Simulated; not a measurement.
# LaBi, a composed functional: a self-consistent calculation at fixed positions

Program: an electronic-structure code (development build), plane waves with its own PAW datasets. The cell matches entry 9008657 of the Crystallography Open Database, at 1.024 times its volume per atom.

## Input

Lengths are in Å, energies in eV and positions fractional. Keys for the starting density, mixing and convergence are left out.

```yaml
crystal:
  lattice:
    - [0.0, 3.308256, 3.308256]
    - [3.308256, 0.0, 3.308256]
    - [3.308256, 3.308256, 0.0]
  atoms:
    - { symbol: La, position: [0.0, 0.0, 0.0] }
    - { symbol: Bi, position: [0.5, 0.5, 0.5] }
kpoints:
  mp_grid: { grid: [5, 5, 5], shift: [0.0, 0.0, 0.0] }
magnetization:
  spin_polarized: false
scf:
  occupations: { method: fermi_dirac, width: 0.0418 }
  lower_state_search: "off"
hamiltonian:
  pseudopotentials: { kind: paw }
  xc: { exchange: { rpbe: 0.39, b88: 0.61 }, correlation: pbe }
basis:
  ecutwfc: 420
```

## Result

- Free energy: -18700.6909 eV per cell, -9350.3454 eV per atom (its zero depends on the PAW datasets)
- Energy extrapolated to zero smearing: -18700.6890 eV per cell
- Valence electrons: 26
- k-points at the start of the run: 10
- Spin: not polarised

Electrons near each atom are the smooth valence density's integral over a sphere (radii in Å: La 1.40, Bi 1.40). The spheres may overlap, only waves up to 11 Å⁻¹ are summed, and the values aren't ionic charges.

| Atom | Electrons |
|---|---|
| La 1 | 8.17 |
| Bi 2 | 13.05 |

Long-wave Fourier components of the smooth valence density, as its integral over the cell times exp(-iG·r), in electrons:

| h k l | d, Å | Re | Im |
|---|---|---|---|
| 0 0 1 | 3.820 | -4.36 | 0.00 |
| 0 1 0 | 3.820 | -4.36 | 0.00 |
| 1 0 0 | 3.820 | -4.36 | 0.00 |
| 1 1 1 | 3.820 | -4.36 | 0.00 |
| 0 1 1 | 3.308 | 13.4 | 0.00 |
| 1 0 1 | 3.308 | 13.4 | 0.00 |
| 1 1 0 | 3.308 | 13.4 | 0.00 |
| 0 1 -1 | 2.339 | 8.02 | 0.00 |
| 1 0 -1 | 2.339 | 8.02 | 0.00 |
| 1 1 2 | 2.339 | 8.02 | 0.00 |
| 1 -1 0 | 2.339 | 8.02 | 0.00 |
| 1 2 1 | 2.339 | 8.02 | 0.00 |
| 2 1 1 | 2.339 | 8.02 | 0.00 |
| 0 1 2 | 1.995 | -2.79 | 0.00 |

This state isn't known to be the ground state.
